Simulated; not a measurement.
# NZnCu2, PBE: a self-consistent calculation at fixed positions

Program: an electronic-structure code (development build), plane waves with its own PAW datasets. The cell is a known structure type with other elements put in, then strained and with its atoms displaced. It was generated, and needn't be a real material.

## Input

Lengths are in Å, energies in eV and positions fractional. Keys for the starting density, mixing and convergence are left out.

```yaml
crystal:
  lattice:
    - [-0.014149, 2.866931, 2.885509]
    - [2.894573, -0.002163, 2.873523]
    - [2.908443, 2.868816, -0.016034]
  atoms:
    - { symbol: "N", position: [0.014248, 0.976095, 0.99554] }
    - { symbol: Zn, position: [0.518209, 0.50278, 0.502358] }
    - { symbol: Cu, position: [0.226729, 0.254226, 0.256182] }
    - { symbol: Cu, position: [0.771663, 0.7469, 0.730254] }
kpoints:
  mp_grid: { grid: [5, 5, 5], shift: [0.0, 0.5, 0.0] }
magnetization:
  spin_polarized: false
scf:
  occupations: { method: cold, width: 0.0102 }
  lower_state_search: "off"
hamiltonian:
  pseudopotentials: { kind: paw }
  xc: pbe
basis:
  ecutwfc: 420
```

## Result

- Free energy: -16949.8417 eV per cell, -4237.4604 eV per atom (its zero depends on the PAW datasets)
- Energy extrapolated to zero smearing: -16949.8417 eV per cell
- Valence electrons: 55
- k-points at the start of the run: 63
- Spin: not polarised

Electrons near each atom are the smooth valence density's integral over a sphere (radii in Å: N 1.02, Zn 1.40, Cu 1.40). The spheres may overlap, only waves up to 11 Å⁻¹ are summed, and the values aren't ionic charges.

| Atom | Electrons |
|---|---|
| N 1 | 4.40 |
| Zn 2 | 11.38 |
| Cu 3 | 18.41 |
| Cu 4 | 18.40 |

Long-wave Fourier components of the smooth valence density, as its integral over the cell times exp(-iG·r), in electrons:

| h k l | d, Å | Re | Im |
|---|---|---|---|
| 0 0 1 | 3.347 | -7.76 | 0.13 |
| 1 0 0 | 3.344 | -0.92 | 0.72 |
| 0 1 0 | 3.326 | -5.99 | 0.69 |
| 1 1 1 | 3.323 | -6.28 | 1.57 |
| 0 1 1 | 2.909 | -17.0 | -0.81 |
| 1 1 0 | 2.887 | -17.0 | -0.95 |
| 1 0 1 | 2.869 | -17.1 | -2.63 |
| 1 0 -1 | 2.059 | 31.2 | -1.74 |
| 1 -1 0 | 2.043 | 31.2 | -0.90 |
| 1 1 2 | 2.042 | 31.4 | 1.19 |
| 1 2 1 | 2.039 | 31.4 | 0.34 |
| 0 1 -1 | 2.037 | 31.5 | -0.84 |
| 2 1 1 | 2.034 | 30.9 | -0.55 |
| 0 1 2 | 1.755 | -0.46 | 0.88 |

This state isn't known to be the ground state.
